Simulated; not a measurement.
# FeSb, r2SCAN: a self-consistent calculation at fixed positions

Program: an electronic-structure code (development build), plane waves with its own PAW datasets. The cell is a known structure type with other elements put in, then strained and with its atoms displaced. It was generated, and needn't be a real material.

## Input

Lengths are in Å, energies in eV and positions fractional. Keys for the starting density, mixing and convergence are left out.

```yaml
crystal:
  lattice:
    - [-0.031393, 2.773321, 2.809091]
    - [2.798901, -0.013718, 2.791417]
    - [2.813857, 2.770603, -0.028674]
  atoms:
    - { symbol: Fe, position: [0.987185, 0.9996, 0.011878] }
    - { symbol: Sb, position: [0.486672, 0.495475, 0.527944] }
kpoints:
  mp_grid: { grid: [6, 6, 6], shift: [0.5, 0.5, 0.5] }
magnetization:
  spin_polarized: false
scf:
  occupations: { method: fermi_dirac }
  lower_state_search: "off"
hamiltonian:
  pseudopotentials: { kind: paw }
  xc: r2scan
basis:
  ecutwfc: 500
```

## Result

- Free energy: -10982.6952 eV per cell, -5491.3476 eV per atom (its zero depends on the PAW datasets)
- Energy extrapolated to zero smearing: -10982.6205 eV per cell
- Valence electrons: 31
- k-points at the start of the run: 108
- Spin: not polarised

Electrons near each atom are the smooth valence density's integral over a sphere (radii in Å: Fe 1.40, Sb 1.40). The spheres may overlap, only waves up to 11 Å⁻¹ are summed, and the values aren't ionic charges.

| Atom | Electrons |
|---|---|
| Fe 1 | 15.30 |
| Sb 2 | 13.07 |

Long-wave Fourier components of the smooth valence density, as its integral over the cell times exp(-iG·r), in electrons:

| h k l | d, Å | Re | Im |
|---|---|---|---|
| 1 0 0 | 3.259 | 2.50 | 0.17 |
| 0 0 1 | 3.254 | 2.62 | 0.78 |
| 0 1 0 | 3.232 | 2.52 | -0.24 |
| 1 1 1 | 3.211 | 2.54 | 0.71 |
| 0 1 1 | 2.822 | 19.2 | -2.01 |
| 1 1 0 | 2.814 | 19.2 | 1.84 |
| 1 0 1 | 2.779 | 19.1 | -0.68 |
| 1 0 -1 | 2.009 | 14.1 | 2.81 |
| 1 -1 0 | 1.986 | 14.2 | 0.97 |
| 0 1 -1 | 1.981 | 14.0 | 1.81 |
| 1 2 1 | 1.976 | 14.1 | -0.11 |
| 1 1 2 | 1.974 | 13.9 | -1.91 |
| 2 1 1 | 1.973 | 14.1 | 0.86 |
| 1 -1 -1 | 1.709 | 2.40 | 0.01 |

This state isn't known to be the ground state.
